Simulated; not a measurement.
# Ag3Ca3As3B2Se2Ge2, a composed functional: a self-consistent calculation at fixed positions

Program: an electronic-structure code (development build), plane waves with its own PAW datasets. The cell is a stack of two films. It was generated, and needn't be a real material.

## Input

Lengths are in Å, energies in eV and positions fractional. Keys for the starting density, mixing and convergence are left out.

```yaml
crystal:
  lattice:
    - [3.933671, 0.029811, 0.001289]
    - [-0.057577, -7.558752, 0.016956]
    - [0.003499, -0.023837, 10.583648]
  atoms:
    - { symbol: Ag, position: [0.680945, 0.674834, 0.082739] }
    - { symbol: Ag, position: [0.684572, 0.809585, 0.549626] }
    - { symbol: Ag, position: [0.687172, 0.185407, 0.398179] }
    - { symbol: Ca, position: [0.213251, 0.867682, 0.29792] }
    - { symbol: Ca, position: [0.185336, 0.474016, 0.548155] }
    - { symbol: Ca, position: [0.189636, 0.359272, 0.183634] }
    - { symbol: As, position: [0.670029, 0.560262, 0.341324] }
    - { symbol: As, position: [0.692252, 0.062848, 0.127706] }
    - { symbol: As, position: [0.188345, 0.063175, 0.554178] }
    - { symbol: B, position: [0.340608, 0.303422, 0.883163] }
    - { symbol: B, position: [0.82059, 0.782233, 0.729553] }
    - { symbol: Se, position: [0.318157, 0.657375, 0.884676] }
    - { symbol: Se, position: [0.814939, 0.412808, 0.732056] }
    - { symbol: Ge, position: [0.343203, 0.0291, 0.728434] }
    - { symbol: Ge, position: [0.824172, 0.030033, 0.880375] }
kpoints:
  mp_grid: { grid: [5, 3, 2], shift: [0.5, 0.5, 0.0] }
magnetization:
  spin_polarized: false
scf:
  occupations: { method: gaussian, width: 0.2155 }
  lower_state_search: "off"
hamiltonian:
  pseudopotentials: { kind: paw }
  xc: { exchange: r2scan, correlation: pbe }
basis:
  ecutwfc: 500
```

## Result

- Free energy: -62736.9828 eV per cell, -4182.4655 eV per atom (its zero depends on the PAW datasets)
- Energy extrapolated to zero smearing: -62736.9406 eV per cell
- Valence electrons: 198
- k-points at the start of the run: 16
- Spin: not polarised

Electrons near each atom are the smooth valence density's integral over a sphere (radii in Å: Ag 1.40, Ca 1.40, As 1.40, B 1.15, Se 1.40, Ge 1.40). The spheres may overlap, only waves up to 11 Å⁻¹ are summed, and the values aren't ionic charges.

| Atom | Electrons |
|---|---|
| Ag 1 | 18.00 |
| Ag 2 | 18.29 |
| Ag 3 | 18.04 |
| Ca 4 | 8.42 |
| Ca 5 | 8.56 |
| Ca 6 | 8.40 |
| As 7 | 14.16 |
| As 8 | 14.04 |
| As 9 | 14.69 |
| B 10 | 2.07 |
| B 11 | 2.43 |
| Se 12 | 14.90 |
| Se 13 | 15.06 |
| Ge 14 | 13.50 |
| Ge 15 | 12.74 |

Long-wave Fourier components of the smooth valence density, as its integral over the cell times exp(-iG·r), in electrons:

| h k l | d, Å | Re | Im |
|---|---|---|---|
| 0 0 1 | 10.584 | -16.0 | 5.93 |
| 0 1 0 | 7.558 | 14.0 | 8.57 |
| 0 1 1 | 6.164 | -9.62 | 20.0 |
| 0 1 -1 | 6.138 | -6.45 | 5.04 |
| 0 0 2 | 5.292 | 0.66 | -2.03 |
| 0 1 2 | 4.344 | 14.2 | 7.85 |
| 0 1 -2 | 4.326 | 2.94 | 22.7 |
| 1 0 0 | 3.933 | -18.0 | 32.9 |
| 0 2 0 | 3.779 | 17.8 | -28.1 |
| 1 0 1 | 3.688 | 16.0 | 12.2 |
| 1 0 -1 | 3.686 | -20.0 | -7.33 |
| 0 2 1 | 3.564 | -12.7 | -0.48 |
| 0 2 -1 | 3.554 | 10.3 | -33.8 |
| 0 0 3 | 3.528 | -16.8 | -7.75 |

This state isn't known to be the ground state.
